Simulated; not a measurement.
# SnMoS4Cu2, a composed functional: a self-consistent calculation at fixed positions

Program: an electronic-structure code (development build), plane waves with its own PAW datasets. The cell is a known structure type with other elements put in, at an estimated volume. It was generated, and needn't be a real material.

## Input

Lengths are in Å, energies in eV and positions fractional. Keys for the starting density, mixing and convergence are left out.

```yaml
crystal:
  lattice:
    - [0.0, 5.491589, 0.0]
    - [5.491589, 0.0, 0.0]
    - [2.745794, 2.745794, -5.490469]
  atoms:
    - { symbol: Sn, position: [0.5, 0.5, 0.0] }
    - { symbol: Mo, position: [0.0, 0.0, 0.0] }
    - { symbol: S, position: [0.3753, 0.3753, 0.7336] }
    - { symbol: S, position: [0.6247, 0.1089, 0.2664] }
    - { symbol: S, position: [0.8911, 0.8911, 0.7336] }
    - { symbol: S, position: [0.1089, 0.6247, 0.2664] }
    - { symbol: Cu, position: [0.75, 0.25, 0.5] }
    - { symbol: Cu, position: [0.25, 0.75, 0.5] }
kpoints:
  mp_grid: { grid: [4, 4, 4], shift: [0.0, 0.0, 0.0] }
magnetization:
  spin_polarized: false
scf:
  occupations: { method: fermi_dirac }
  lower_state_search: "off"
hamiltonian:
  pseudopotentials: { kind: paw }
  xc:
    exchange: { pbe: { weight: 1.0, kappa: 1.001, mu: 0.2259 } }
    correlation: pbe
total_charge: -1
basis:
  ecutwfc: 420
```

## Result

- Free energy: -27866.6541 eV per cell, -3483.3318 eV per atom (its zero depends on the PAW datasets)
- Energy extrapolated to zero smearing: -27866.5589 eV per cell
- Valence electrons: 91
- k-points at the start of the run: 13
- Spin: not polarised

Electrons near each atom are the smooth valence density's integral over a sphere (radii in Å: Sn 1.40, Mo 1.40, S 1.32, Cu 1.40). The spheres may overlap, only waves up to 11 Å⁻¹ are summed, and the values aren't ionic charges.

| Atom | Electrons |
|---|---|
| Sn 1 | 12.45 |
| Mo 2 | 12.82 |
| S 3 | 5.56 |
| S 4 | 5.56 |
| S 5 | 5.56 |
| S 6 | 5.56 |
| Cu 7 | 18.75 |
| Cu 8 | 18.75 |

Long-wave Fourier components of the smooth valence density, as its integral over the cell times exp(-iG·r), in electrons:

| h k l | d, Å | Re | Im |
|---|---|---|---|
| 0 0 1 | 5.490 | -13.7 | 0.00 |
| 0 1 0 | 4.912 | 0.58 | 0.00 |
| 0 1 1 | 4.912 | 0.58 | 0.00 |
| 1 0 0 | 4.912 | 0.58 | 0.00 |
| 1 0 1 | 4.912 | 0.58 | 0.00 |
| 1 -1 0 | 3.883 | -12.6 | 0.00 |
| 1 1 1 | 3.883 | -12.6 | 0.00 |
| 1 1 0 | 3.170 | 46.5 | 11.5 |
| 1 -1 1 | 3.170 | 46.5 | 11.5 |
| 1 -1 -1 | 3.170 | 46.5 | -11.5 |
| 1 1 2 | 3.170 | 46.5 | -11.5 |
| 0 1 2 | 3.046 | -0.80 | 0.00 |
| 0 1 -1 | 3.046 | -0.80 | 0.00 |
| 1 0 2 | 3.046 | -0.80 | 0.00 |

This state isn't known to be the ground state.
